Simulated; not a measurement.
# Ge2F6Ce4, r2SCAN: a self-consistent calculation at fixed positions

Program: an electronic-structure code (development build), plane waves with its own PAW datasets. The cell is a known structure type with other elements put in, at an estimated volume. It was generated, and needn't be a real material.

## Input

Lengths are in Å, energies in eV and positions fractional. Keys for the starting density, mixing and convergence are left out.

```yaml
crystal:
  lattice:
    - [0.0, 6.507842, 0.0]
    - [5.719445, -3.253921, 0.0]
    - [0.0, 0.0, -5.750316]
  atoms:
    - { symbol: Ge, position: [0.1782, 0.0, 0.5] }
    - { symbol: Ge, position: [0.8218, 0.0, 0.0] }
    - { symbol: F, position: [0.1315, 0.0, 0.1297] }
    - { symbol: F, position: [0.8685, 0.0, 0.6297] }
    - { symbol: Ce, position: [0.5198, 0.3516, 0.9847] }
    - { symbol: Ce, position: [0.4802, 0.6484, 0.4847] }
    - { symbol: Ce, position: [0.1682, 0.6484, 0.9847] }
    - { symbol: Ce, position: [0.8318, 0.3516, 0.4847] }
    - { symbol: F, position: [0.4695, 0.3044, 0.5914] }
    - { symbol: F, position: [0.5305, 0.6956, 0.0914] }
    - { symbol: F, position: [0.1651, 0.6956, 0.5914] }
    - { symbol: F, position: [0.8349, 0.3044, 0.0914] }
kpoints:
  mp_grid: { grid: [3, 3, 3], shift: [0.0, 0.5, 0.5] }
magnetization:
  spin_polarized: false
scf:
  occupations: { method: fermi_dirac, width: 0.0205 }
  lower_state_search: standard
hamiltonian:
  pseudopotentials: { kind: paw }
  xc: r2scan
basis:
  ecutwfc: 500
```

## Result

- Free energy: -39822.8323 eV per cell, -3318.5694 eV per atom (its zero depends on the PAW datasets)
- Energy extrapolated to zero smearing: -39822.8223 eV per cell
- Valence electrons: 118
- k-points at the start of the run: 8
- Spin: not polarised

Electrons near each atom are the smooth valence density's integral over a sphere (radii in Å: Ge 1.40, F 0.96, Ce 1.40). The spheres may overlap, only waves up to 11 Å⁻¹ are summed, and the values aren't ionic charges.

| Atom | Electrons |
|---|---|
| Ge 1 | 12.87 |
| Ge 2 | 12.87 |
| F 3 | 6.76 |
| F 4 | 6.76 |
| Ce 5 | 9.46 |
| Ce 6 | 9.46 |
| Ce 7 | 9.46 |
| Ce 8 | 9.46 |
| F 9 | 6.85 |
| F 10 | 6.85 |
| F 11 | 6.85 |
| F 12 | 6.85 |

Long-wave Fourier components of the smooth valence density, as its integral over the cell times exp(-iG·r), in electrons:

| h k l | d, Å | Re | Im |
|---|---|---|---|
| 0 1 0 | 5.719 | 7.66 | 0.00 |
| 1 0 0 | 5.657 | 4.55 | 0.00 |
| 1 -1 0 | 5.657 | 4.55 | 0.00 |
| 1 0 1 | 4.032 | 1.35 | 14.3 |
| 1 0 -1 | 4.032 | -1.35 | 14.3 |
| 1 -1 1 | 4.032 | 1.35 | 14.3 |
| 1 -1 -1 | 4.032 | -1.35 | 14.3 |
| 1 1 0 | 3.290 | 36.6 | 0.00 |
| 1 -2 0 | 3.290 | 36.6 | 0.00 |
| 2 -1 0 | 3.254 | -35.5 | 0.00 |
| 0 0 2 | 2.875 | 43.0 | -26.4 |
| 0 2 0 | 2.860 | 8.67 | 0.00 |
| 1 1 1 | 2.856 | -17.1 | 9.70 |
| 1 1 -1 | 2.856 | 17.1 | 9.70 |

This state isn't known to be the ground state.
